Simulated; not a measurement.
# YC2, a composed functional: a self-consistent calculation at fixed positions

Program: an electronic-structure code (development build), plane waves with its own PAW datasets. The cell matches entry 1532420 of the Crystallography Open Database, at 1.038 times its volume per atom.

## Input

Lengths are in Å, energies in eV and positions fractional. Keys for the starting density, mixing and convergence are left out.

```yaml
crystal:
  lattice:
    - [0.0, 3.723176, 0.0]
    - [3.723176, 0.0, 0.0]
    - [1.861588, 1.861588, -3.132871]
  atoms:
    - { symbol: "Y", position: [0.0, 0.0, 0.0] }
    - { symbol: C, position: [0.3951, 0.3951, 0.2098] }
    - { symbol: C, position: [0.6049, 0.6049, 0.7902] }
kpoints:
  mp_grid: { grid: [3, 3, 4], shift: [0, 0, 0] }
magnetization:
  spin_polarized: false
scf:
  occupations: { method: fermi_dirac }
hamiltonian:
  pseudopotentials: { kind: paw }
  xc:
    exchange: pbe
    correlation: pbe
    exx: [{ coeff: 0.16, omega: 0.61 }, { coeff: 0.12 }]
basis:
  ecutwfc: 420
```

## Result

The hybrid ran on the mesh above. Its free energy and density were then corrected to a 6×6×6 mesh, by adding the change that a PBE run showed between the two meshes.

- Free energy: -4352.6615 eV per cell, -1450.8872 eV per atom (its zero depends on the PAW datasets)
- Valence electrons: 19
- k-points at the start of the run: 14
- Spin: not polarised

Electrons near each atom are the smooth valence density's integral over a sphere (radii in Å: Y 1.40, C 1.06). The spheres may overlap, only waves up to 11 Å⁻¹ are summed, and the values aren't ionic charges.

| Atom | Electrons |
|---|---|
| Y 1 | 8.84 |
| C 2 | 4.18 |
| C 3 | 4.18 |

Long-wave Fourier components of the smooth valence density, as its integral over the cell times exp(-iG·r), in electrons:

| h k l | d, Å | Re | Im |
|---|---|---|---|
| 0 1 0 | 3.201 | 1.64 | 0.00 |
| 0 1 1 | 3.201 | 1.64 | 0.00 |
| 1 0 0 | 3.201 | 1.64 | 0.00 |
| 1 0 1 | 3.201 | 1.64 | 0.00 |
| 0 0 1 | 3.133 | 6.43 | 0.00 |
| 1 1 1 | 2.633 | 8.60 | 0.00 |
| 1 -1 0 | 2.633 | 8.60 | 0.00 |
| 1 1 0 | 2.015 | 3.48 | 0.00 |
| 1 1 2 | 2.015 | 3.49 | 0.00 |
| 1 -1 1 | 2.015 | 3.49 | 0.00 |
| 1 -1 -1 | 2.015 | 3.49 | 0.00 |
| 0 2 1 | 1.862 | 4.47 | 0.00 |
| 2 0 1 | 1.862 | 4.47 | 0.00 |
| 0 1 2 | 1.821 | 2.92 | 0.00 |

This state isn't known to be the ground state.
